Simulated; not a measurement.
# F6AgNb, PBE with spin-orbit coupling: a self-consistent calculation at fixed positions

Program: an electronic-structure code (development build), plane waves with its own PAW datasets. The cell is a known structure type with other elements put in, then strained and with its atoms displaced. It was generated, and needn't be a real material.

## Input

Lengths are in Å, energies in eV and positions fractional. Keys for the starting density, mixing and convergence are left out.

```yaml
crystal:
  lattice:
    - [5.531751, -0.004691, 0.000924]
    - [-2.769938, 4.782625, 0.001167]
    - [-2.76643, 1.5974, 4.777639]
  atoms:
    - { symbol: F, position: [0.351458, 0.265374, 0.24969] }
    - { symbol: F, position: [0.730113, 0.832477, 0.25545] }
    - { symbol: F, position: [0.155741, 0.698393, 0.206338] }
    - { symbol: F, position: [0.717549, 0.751078, 0.798334] }
    - { symbol: F, position: [0.240606, 0.142196, 0.740829] }
    - { symbol: F, position: [0.776294, 0.340307, 0.73613] }
    - { symbol: Ag, position: [0.011286, 0.989103, 0.034062] }
    - { symbol: Nb, position: [0.473329, 0.456354, 0.502478], spin: 1, spin_axis: [-0.48135, 0.27794, 0.83129] }
kpoints:
  mp_grid: { grid: [4, 4, 4], shift: [0.0, 0.0, 0.0] }
magnetization:
  noncollinear: true
  spin_orbit: true
scf:
  occupations: { method: fermi_dirac, width: 0.0403 }
hamiltonian:
  pseudopotentials: { kind: paw_fr }
  xc: pbe
basis:
  ecutwfc: 420
```

## Result

- Free energy: -16995.2414 eV per cell, -2124.4052 eV per atom (its zero depends on the PAW datasets)
- Energy extrapolated to zero smearing: -16995.2410 eV per cell
- Valence electrons: 74
- k-points at the start of the run: 64
- Spin: spinor wavefunctions, with every site's spin moment under 0.01 μB

Electrons near each atom are the smooth valence density's integral over a sphere (radii in Å: F 0.96, Ag 1.40, Nb 1.40). The spheres may overlap, only waves up to 11 Å⁻¹ are summed, and the values aren't ionic charges.

| Atom | Electrons |
|---|---|
| F 1 | 6.77 |
| F 2 | 6.71 |
| F 3 | 6.82 |
| F 4 | 6.73 |
| F 5 | 6.73 |
| F 6 | 6.79 |
| Ag 7 | 18.91 |
| Nb 8 | 11.95 |

Long-wave Fourier components of the smooth valence density, as the integral over the cell of the density times exp(-iG·r), in electrons:

| h k l | d, Å | Re | Im |
|---|---|---|---|
| 0 0 1 | 4.778 | 8.69 | -3.32 |
| 1 -1 -1 | 4.544 | 2.90 | 1.45 |
| 1 0 0 | 4.539 | 5.65 | -0.43 |
| 0 1 0 | 4.534 | 7.96 | 0.10 |
| 1 -1 0 | 3.983 | 32.5 | -8.63 |
| 1 0 -1 | 3.978 | 32.5 | 2.37 |
| 0 1 1 | 3.978 | 30.9 | 3.97 |
| 1 -1 -2 | 2.870 | 12.1 | 1.63 |
| 1 0 1 | 2.869 | 10.2 | -1.41 |
| 0 1 -1 | 2.866 | 9.48 | 8.58 |
| 2 -1 -1 | 2.766 | 6.51 | -5.29 |
| 1 -2 -1 | 2.763 | 3.13 | -4.97 |
| 1 1 0 | 2.759 | 6.67 | 4.16 |
| 1 -1 1 | 2.460 | 7.90 | -2.24 |

This state isn't known to be the ground state.
